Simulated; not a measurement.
# Os4Ga8, a composed functional: a self-consistent calculation at fixed positions

Program: an electronic-structure code (development build), plane waves with its own PAW datasets. The cell is a slab in vacuum. It was generated, and needn't be a real material.

## Input

Lengths are in Å, energies in eV and positions fractional. Keys for the starting density, mixing and convergence are left out.

```yaml
crystal:
  lattice:
    - [3.605472, 0.0, 0.0]
    - [-0.019972, -5.086838, 0.0]
    - [0.0, 0.0, 27.1812593]
  atoms:
    - { symbol: Os, position: [0.999958, 0.889327, 0.31271546] }
    - { symbol: Os, position: [0.026566, 0.783038, 0.52166627] }
    - { symbol: Os, position: [0.557033, 0.154387, 0.4228965] }
    - { symbol: Os, position: [0.495561, 0.083456, 0.63498721] }
    - { symbol: Ga, position: [0.026421, 0.32911, 0.68728454] }
    - { symbol: Ga, position: [0.951868, 0.370849, 0.47802427] }
    - { symbol: Ga, position: [0.986472, 0.387277, 0.35070281] }
    - { symbol: Ga, position: [0.011058, 0.41849, 0.5636829] }
    - { symbol: Ga, position: [0.502297, 0.626778, 0.38638023] }
    - { symbol: Ga, position: [0.461399, 0.618152, 0.58838886] }
    - { symbol: Ga, position: [0.562056, 0.617242, 0.45787608] }
    - { symbol: Ga, position: [0.499744, 0.664462, 0.67603021] }
kpoints:
  mp_grid: { grid: [5, 4, 1], shift: [0.0, 0.5, 0.0] }
magnetization:
  spin_polarized: false
scf:
  occupations: { method: fermi_dirac }
  lower_state_search: "off"
hamiltonian:
  pseudopotentials: { kind: paw }
  xc: { exchange: b88, correlation: pbe }
efield:
  axis: 3
  dipole_correction: true
basis:
  ecutwfc: 420
```

## Result

- Free energy: -76017.2809 eV per cell, -6334.7734 eV per atom (its zero depends on the PAW datasets)
- Energy extrapolated to zero smearing: -76017.1238 eV per cell
- Valence electrons: 168
- k-points at the start of the run: 10
- Spin: not polarised

Electrons near each atom are the smooth valence density's integral over a sphere (radii in Å: Os 1.40, Ga 1.40). The spheres may overlap, only waves up to 11 Å⁻¹ are summed, and the values aren't ionic charges.

| Atom | Electrons |
|---|---|
| Os 1 | 14.25 |
| Os 2 | 14.92 |
| Os 3 | 14.66 |
| Os 4 | 14.63 |
| Ga 5 | 12.05 |
| Ga 6 | 13.02 |
| Ga 7 | 12.10 |
| Ga 8 | 12.96 |
| Ga 9 | 12.70 |
| Ga 10 | 12.72 |
| Ga 11 | 13.27 |
| Ga 12 | 12.20 |

Long-wave Fourier components of the smooth valence density, as its integral over the cell times exp(-iG·r), in electrons:

| h k l | d, Å | Re | Im |
|---|---|---|---|
| 0 0 1 | 27.181 | -123 | 3.30 |
| 0 0 2 | 13.591 | 30.0 | -0.93 |
| 0 0 3 | 9.060 | 29.5 | -6.02 |
| 0 0 4 | 6.795 | -23.1 | 10.4 |
| 0 0 5 | 5.436 | -11.0 | -7.09 |
| 0 1 0 | 5.087 | -30.2 | 5.82 |
| 0 1 1 | 5.000 | 31.3 | -11.5 |
| 0 1 -1 | 5.000 | 22.1 | 1.78 |
| 0 1 2 | 4.764 | -16.8 | 5.56 |
| 0 1 -2 | 4.764 | -18.7 | 2.03 |
| 0 0 6 | 4.530 | 20.4 | -0.33 |
| 0 1 3 | 4.436 | -4.82 | 2.36 |
| 0 1 -3 | 4.436 | 19.8 | -12.5 |
| 0 1 4 | 4.072 | 16.4 | 3.21 |

This state isn't known to be the ground state.
